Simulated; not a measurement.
# Cd2Ge2Li4S8, PBE: a self-consistent calculation at fixed positions

Program: an electronic-structure code (development build), plane waves with its own PAW datasets. The cell is disordered. It was generated, and needn't be a real material.

## Input

Lengths are in Å, energies in eV and positions fractional. Keys for the starting density, mixing and convergence are left out.

```yaml
crystal:
  lattice:
    - [6.370497, -0.333306, -0.943389]
    - [0.9856, 7.091768, 0.244909]
    - [-0.247785, -1.285806, 7.586994]
  atoms:
    - { symbol: Cd, position: [0.70624, 0.734979, 0.368446] }
    - { symbol: Cd, position: [0.660194, 0.019909, 0.771268] }
    - { symbol: Ge, position: [0.400693, 0.075854, 0.356244] }
    - { symbol: Ge, position: [0.310996, 0.526114, 0.334596] }
    - { symbol: Li, position: [0.717376, 0.329442, 0.545667] }
    - { symbol: Li, position: [0.94839, 0.659283, 0.734054] }
    - { symbol: Li, position: [0.45322, 0.326417, 0.017416] }
    - { symbol: Li, position: [0.223654, 0.326396, 0.63048] }
    - { symbol: S, position: [0.980757, 0.03306, 0.353531] }
    - { symbol: S, position: [0.187205, 0.939372, 0.658376] }
    - { symbol: S, position: [0.073386, 0.756526, 0.109564] }
    - { symbol: S, position: [0.11006, 0.113863, 0.056658] }
    - { symbol: S, position: [0.440303, 0.865251, 0.036144] }
    - { symbol: S, position: [0.847252, 0.375895, 0.916461] }
    - { symbol: S, position: [0.482204, 0.651821, 0.677351] }
    - { symbol: S, position: [0.923561, 0.376798, 0.263362] }
kpoints:
  mp_grid: { grid: [3, 3, 3], shift: [0.0, 0.5, 0.5] }
magnetization:
  spin_polarized: false
scf:
  occupations: { method: fermi_dirac }
  lower_state_search: "off"
hamiltonian:
  pseudopotentials: { kind: paw }
  xc: pbe
basis:
  ecutwfc: 420
```

## Result

- Free energy: -33131.7508 eV per cell, -2070.7344 eV per atom (its zero depends on the PAW datasets)
- Energy extrapolated to zero smearing: -33131.5988 eV per cell
- Valence electrons: 128
- k-points at the start of the run: 14
- Spin: not polarised

Electrons near each atom are the smooth valence density's integral over a sphere (radii in Å: Cd 1.40, Ge 1.40, Li 1.40, S 1.32). The spheres may overlap, only waves up to 11 Å⁻¹ are summed, and the values aren't ionic charges.

| Atom | Electrons |
|---|---|
| Cd 1 | 18.57 |
| Cd 2 | 18.56 |
| Ge 3 | 12.51 |
| Ge 4 | 12.49 |
| Li 5 | 2.49 |
| Li 6 | 2.40 |
| Li 7 | 2.31 |
| Li 8 | 2.39 |
| S 9 | 5.04 |
| S 10 | 5.02 |
| S 11 | 5.03 |
| S 12 | 5.05 |
| S 13 | 5.01 |
| S 14 | 5.06 |
| S 15 | 5.07 |
| S 16 | 5.09 |

Long-wave Fourier components of the smooth valence density, as the integral over the cell of the density times exp(-iG·r), in electrons:

| h k l | d, Å | Re | Im |
|---|---|---|---|
| 0 0 1 | 7.531 | -16.8 | -15.6 |
| 0 1 0 | 7.085 | 17.2 | 11.1 |
| 1 0 0 | 6.347 | -16.7 | 8.31 |
| 0 1 -1 | 5.516 | -4.00 | -24.1 |
| 1 0 -1 | 5.283 | 25.9 | 2.07 |
| 1 1 0 | 4.871 | -18.7 | 1.17 |
| 0 1 1 | 4.866 | 11.0 | 6.29 |
| 1 -1 0 | 4.596 | 0.71 | 12.3 |
| 1 1 -1 | 4.542 | 19.7 | -8.43 |
| 1 0 1 | 4.514 | -4.55 | -3.76 |
| 1 -1 -1 | 3.983 | -8.70 | 16.0 |
| 1 -1 1 | 3.866 | -20.7 | -20.2 |
| 0 0 2 | 3.766 | -21.8 | 28.8 |
| 1 1 1 | 3.751 | -0.34 | 6.93 |

This state isn't known to be the ground state.
